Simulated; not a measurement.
# Ta, a composed functional: a self-consistent calculation at fixed positions

Program: an electronic-structure code (development build), plane waves with its own PAW datasets. The system is an isolated atom, molecule or cluster in a periodic box.

## Input

Lengths are in Å, energies in eV and positions fractional. Keys for the starting density, mixing and convergence are left out.

```yaml
crystal:
  lattice:
    - [10.621499, 0.0, 0.0]
    - [0.0, 10.800378, 0.0]
    - [0.0, 0.0, 10.702913]
  atoms:
    - { symbol: Ta, position: [0.5, 0.5, 0.5], spin: 3.0 }
kpoints:
  mp_grid: { grid: [1, 1, 1], shift: [0.0, 0.0, 0.0] }
magnetization:
  spin_polarized: true
scf:
  occupations: { method: fermi_dirac }
hamiltonian:
  pseudopotentials: { kind: paw }
  xc: { exchange: pbe, correlation: lda }
basis:
  ecutwfc: 420
```

## Result

- Free energy: -10010.6655 eV per cell, -10010.6655 eV per atom (its zero depends on the PAW datasets)
- Energy extrapolated to zero smearing: -10010.6178 eV per cell
- Valence electrons: 13
- k-points at the start of the run: 1 (the crystal's symmetry wasn't imposed)
- Spin: collinear
- Total spin moment of the cell: about 3.0 μB

Electrons near each atom are the smooth valence density's integral over a sphere (radii in Å: Ta 1.40). The spheres may overlap, only waves up to 11 Å⁻¹ are summed, and the values aren't ionic charges. The spin moments are the program's own, from other spheres that don't overlap.

| Atom | Electrons | Spin moment, μB |
|---|---|---|
| Ta 1 | 10.73 | 3.00 |

Long-wave Fourier components of the smooth valence density, as its integral over the cell times exp(-iG·r), in electrons:

| h k l | d, Å | Re | Im |
|---|---|---|---|
| 0 1 0 | 10.800 | -12.1 | 0.00 |
| 0 0 1 | 10.703 | -12.1 | 0.00 |
| 1 0 0 | 10.621 | -12.1 | 0.00 |
| 0 1 1 | 7.602 | 11.4 | 0.00 |
| 0 1 -1 | 7.602 | 11.4 | 0.00 |
| 1 1 0 | 7.573 | 11.4 | 0.00 |
| 1 -1 0 | 7.573 | 11.4 | 0.00 |
| 1 0 1 | 7.539 | 11.3 | 0.00 |
| 1 0 -1 | 7.539 | 11.3 | 0.00 |
| 1 1 1 | 6.182 | -10.7 | 0.00 |
| 1 1 -1 | 6.182 | -10.7 | 0.00 |
| 1 -1 1 | 6.182 | -10.7 | 0.00 |
| 1 -1 -1 | 6.182 | -10.7 | 0.00 |
| 0 2 0 | 5.400 | 10.1 | 0.00 |

This state isn't known to be the ground state.
